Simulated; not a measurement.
# Ir4Mo3, r2SCAN with spin-orbit coupling: a self-consistent calculation at fixed positions

Program: an electronic-structure code (development build), plane waves with its own PAW datasets. The cell is a known structure type with other elements put in, at an estimated volume. It was generated, and needn't be a real material.

## Input

Lengths are in Å, energies in eV and positions fractional. Keys for the starting density, mixing and convergence are left out.

```yaml
crystal:
  lattice:
    - [4.550123, 0.0, 0.0]
    - [0.0, 4.550123, 0.0]
    - [0.0, 0.0, 4.550123]
  atoms:
    - { symbol: Ir, position: [0.5, 0.5, 0.5] }
    - { symbol: Ir, position: [0.5, 0.0, 0.0] }
    - { symbol: Ir, position: [0.0, 0.5, 0.0] }
    - { symbol: Ir, position: [0.0, 0.0, 0.5] }
    - { symbol: Mo, position: [0.5, 0.5, 0.0] }
    - { symbol: Mo, position: [0.0, 0.5, 0.5] }
    - { symbol: Mo, position: [0.5, 0.0, 0.5] }
kpoints:
  mp_grid: { grid: [4, 4, 4], shift: [0.5, 0.5, 0.5] }
magnetization:
  noncollinear: true
  spin_orbit: true
scf:
  occupations: { method: fermi_dirac }
hamiltonian:
  pseudopotentials: { kind: paw_fr }
  xc: r2scan
basis:
  ecutwfc: 500
```

## Result

- Free energy: -62562.1197 eV per cell, -8937.4457 eV per atom (its zero depends on the PAW datasets)
- Energy extrapolated to zero smearing: -62561.9889 eV per cell
- Valence electrons: 110
- k-points at the start of the run: 4
- Spin: spinor wavefunctions, with every site's spin moment under 0.01 μB

Electrons near each atom are the smooth valence density's integral over a sphere (radii in Å: Ir 1.40, Mo 1.40). The spheres may overlap, only waves up to 11 Å⁻¹ are summed, and the values aren't ionic charges.

| Atom | Electrons |
|---|---|
| Ir 1 | 17.60 |
| Ir 2 | 16.93 |
| Ir 3 | 16.93 |
| Ir 4 | 16.93 |
| Mo 5 | 14.46 |
| Mo 6 | 14.46 |
| Mo 7 | 14.46 |

Long-wave Fourier components of the smooth valence density, as its integral over the cell times exp(-iG·r), in electrons:

| h k l | d, Å | Re | Im |
|---|---|---|---|
| 0 0 1 | 4.550 | -10.5 | 0.00 |
| 0 1 0 | 4.550 | -10.5 | 0.00 |
| 1 0 0 | 4.550 | -10.5 | 0.00 |
| 0 1 1 | 3.217 | -8.26 | 0.00 |
| 0 1 -1 | 3.217 | -8.26 | 0.00 |
| 1 0 1 | 3.217 | -8.26 | 0.00 |
| 1 0 -1 | 3.217 | -8.26 | 0.00 |
| 1 1 0 | 3.217 | -8.26 | 0.00 |
| 1 -1 0 | 3.217 | -8.26 | 0.00 |
| 1 1 1 | 2.627 | -14.5 | 0.00 |
| 1 1 -1 | 2.627 | -14.5 | 0.00 |
| 1 -1 1 | 2.627 | -14.5 | 0.00 |
| 1 -1 -1 | 2.627 | -14.5 | 0.00 |
| 0 0 2 | 2.275 | 44.9 | 0.00 |

This state isn't known to be the ground state.
